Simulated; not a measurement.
# Se6Yb, a composed functional: a self-consistent calculation at fixed positions

Program: an electronic-structure code (development build), plane waves with its own PAW datasets. The system is an isolated atom, molecule or cluster in a periodic box.

## Input

Lengths are in Å, energies in eV and positions fractional. Keys for the starting density, mixing and convergence are left out.

```yaml
crystal:
  lattice:
    - [15.684172, 0.0, 0.0]
    - [0.0, 15.605721, 0.0]
    - [0.0, 0.0, 14.848594]
  atoms:
    - { symbol: Se, position: [0.348403299, 0.501609006, 0.397717118] }
    - { symbol: Se, position: [0.451011118, 0.649845273, 0.593868587] }
    - { symbol: Yb, position: [0.500221459, 0.498947428, 0.499468585], spin: 1 }
    - { symbol: Se, position: [0.574044047, 0.607316115, 0.368009057] }
    - { symbol: Se, position: [0.424485834, 0.392903454, 0.631990943] }
    - { symbol: Se, position: [0.548425669, 0.350154727, 0.404478802] }
    - { symbol: Se, position: [0.651596701, 0.50066258, 0.601999622] }
kpoints:
  mp_grid: { grid: [1, 1, 1], shift: [0.0, 0.0, 0.0] }
magnetization:
  spin_polarized: true
scf:
  occupations: { method: cold, width: 0.02 }
hamiltonian:
  pseudopotentials: { kind: paw }
  xc: { exchange: r2scan, correlation: pbesol }
basis:
  ecutwfc: 500
```

## Result

- Free energy: -46715.6716 eV per cell, -6673.6674 eV per atom (its zero depends on the PAW datasets)
- Energy extrapolated to zero smearing: -46715.6716 eV per cell
- Valence electrons: 120
- k-points at the start of the run: 1
- Spin: collinear
- Total spin moment of the cell: about -8.0 μB

Electrons near each atom are the smooth valence density's integral over a sphere (radii in Å: Se 1.40, Yb 1.40). The spheres may overlap, only waves up to 11 Å⁻¹ are summed, and the values aren't ionic charges. The spin moments are the program's own, from other spheres that don't overlap.

| Atom | Electrons | Spin moment, μB |
|---|---|---|
| Se 1 | 14.63 | -1.03 |
| Se 2 | 14.62 | -1.06 |
| Yb 3 | 21.86 | 0.88 |
| Se 4 | 14.63 | -1.04 |
| Se 5 | 14.63 | -1.04 |
| Se 6 | 14.63 | -1.02 |
| Se 7 | 14.63 | -1.03 |

Long-wave Fourier components of the smooth valence density, as its integral over the cell times exp(-iG·r), in electrons:

| h k l | d, Å | Re | Im |
|---|---|---|---|
| 1 0 0 | 15.684 | -99.8 | -0.15 |
| 0 1 0 | 15.606 | -98.0 | 0.09 |
| 0 0 1 | 14.849 | -95.8 | -0.24 |
| 1 1 0 | 11.062 | 78.7 | 0.09 |
| 1 -1 0 | 11.062 | 81.0 | 0.12 |
| 1 0 1 | 10.783 | 80.7 | 0.39 |
| 1 0 -1 | 10.783 | 79.9 | -0.17 |
| 0 1 1 | 10.757 | 79.3 | 0.06 |
| 0 1 -1 | 10.757 | 78.8 | -0.28 |
| 1 1 1 | 8.871 | -60.9 | -0.39 |
| 1 1 -1 | 8.871 | -70.0 | 0.34 |
| 1 -1 1 | 8.871 | -61.4 | -0.14 |
| 1 -1 -1 | 8.871 | -67.9 | -0.08 |
| 2 0 0 | 7.842 | 54.6 | 0.19 |

This state isn't known to be the ground state.
